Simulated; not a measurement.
# NaCoSe2S8, PBEsol +U: a self-consistent calculation at fixed positions

Program: an electronic-structure code (development build), plane waves with its own PAW datasets. The cell is a known structure type with other elements put in, at an estimated volume. It was generated, and needn't be a real material.

## Input

Lengths are in Å, energies in eV and positions fractional. Keys for the starting density, mixing and convergence are left out.

```yaml
crystal:
  lattice:
    - [4.85785003, 3.20177814, 0.0]
    - [4.85785003, -3.20177814, 0.0]
    - [0.36061774, 0.0, -8.46271682]
  atoms:
    - { symbol: Na, position: [0.0, 0.0, 0.5] }
    - { symbol: Co, position: [0.0, 0.0, 0.0], spin: 3.0 }
    - { symbol: Se, position: [0.3652, 0.3652, 0.77589] }
    - { symbol: Se, position: [0.6348, 0.6348, 0.22411] }
    - { symbol: S, position: [0.2362, 0.2362, 0.9565] }
    - { symbol: S, position: [0.7638, 0.7638, 0.0435] }
    - { symbol: S, position: [0.2862, 0.2862, 0.5754] }
    - { symbol: S, position: [0.7138, 0.7138, 0.4246] }
    - { symbol: S, position: [0.7285, 0.2359, 0.7952] }
    - { symbol: S, position: [0.7641, 0.2715, 0.2048] }
    - { symbol: S, position: [0.2715, 0.7641, 0.2048] }
    - { symbol: S, position: [0.2359, 0.7285, 0.7952] }
kpoints:
  mp_grid: { grid: [4, 4, 2], shift: [0.0, 0.0, 0.0] }
magnetization:
  spin_polarized: true
scf:
  occupations: { method: fermi_dirac, width: 0.0411 }
  lower_state_search: "off"
hamiltonian:
  pseudopotentials: { kind: paw }
  xc: pbesol
  hubbard: { projectors: atomic, sites: [{ species: Co, l: d, u_eff: 2.13 }] }
basis:
  ecutwfc: 420
```

## Result

- Free energy: -24486.9146 eV per cell, -2040.5762 eV per atom (its zero depends on the PAW datasets)
- Energy extrapolated to zero smearing: -24486.9033 eV per cell
- Valence electrons: 106
- k-points at the start of the run: 14
- Spin: collinear
- Total spin moment of the cell: about 2.4 μB

Electrons near each atom are the smooth valence density's integral over a sphere (radii in Å: Na 1.40, Co 1.39, Se 1.40, S 1.32). The spheres may overlap, only waves up to 11 Å⁻¹ are summed, and the values aren't ionic charges. The spin moments are the program's own, from other spheres that don't overlap.

| Atom | Electrons | Spin moment, μB |
|---|---|---|
| Na 1 | 8.22 | 0.00 |
| Co 2 | 16.66 | 1.90 |
| Se 3 | 16.91 | 0.01 |
| Se 4 | 16.91 | 0.01 |
| S 5 | 5.68 | 0.07 |
| S 6 | 5.68 | 0.07 |
| S 7 | 5.69 | 0.00 |
| S 8 | 5.69 | 0.00 |
| S 9 | 5.64 | 0.02 |
| S 10 | 5.64 | 0.02 |
| S 11 | 5.64 | 0.02 |
| S 12 | 5.64 | 0.02 |

Eigenvalues of the Hubbard occupation matrices (spin up; spin down):

- Co 2 3d: 0.93 0.95 0.98 0.99 0.99; 0.37 0.41 0.42 0.94 0.97

Long-wave Fourier components of the smooth valence density, as its integral over the cell times exp(-iG·r), in electrons:

| h k l | d, Å | Re | Im |
|---|---|---|---|
| 0 0 1 | 8.463 | 19.4 | 0.00 |
| 0 1 0 | 5.345 | 3.05 | 0.00 |
| 1 0 0 | 5.345 | 3.05 | 0.00 |
| 1 1 0 | 4.853 | 19.8 | 0.00 |
| 0 1 1 | 4.568 | 31.8 | 0.00 |
| 1 0 1 | 4.568 | 31.8 | 0.00 |
| 0 1 -1 | 4.472 | -18.6 | 0.00 |
| 1 0 -1 | 4.472 | -18.6 | 0.00 |
| 1 1 1 | 4.290 | -20.0 | 0.00 |
| 0 0 2 | 4.231 | -4.30 | 0.00 |
| 1 1 -1 | 4.135 | 38.4 | 0.00 |
| 0 1 2 | 3.356 | 37.8 | 0.00 |
| 1 0 2 | 3.356 | 37.8 | 0.00 |
| 0 1 -2 | 3.280 | 30.3 | 0.00 |

This state isn't known to be the ground state.
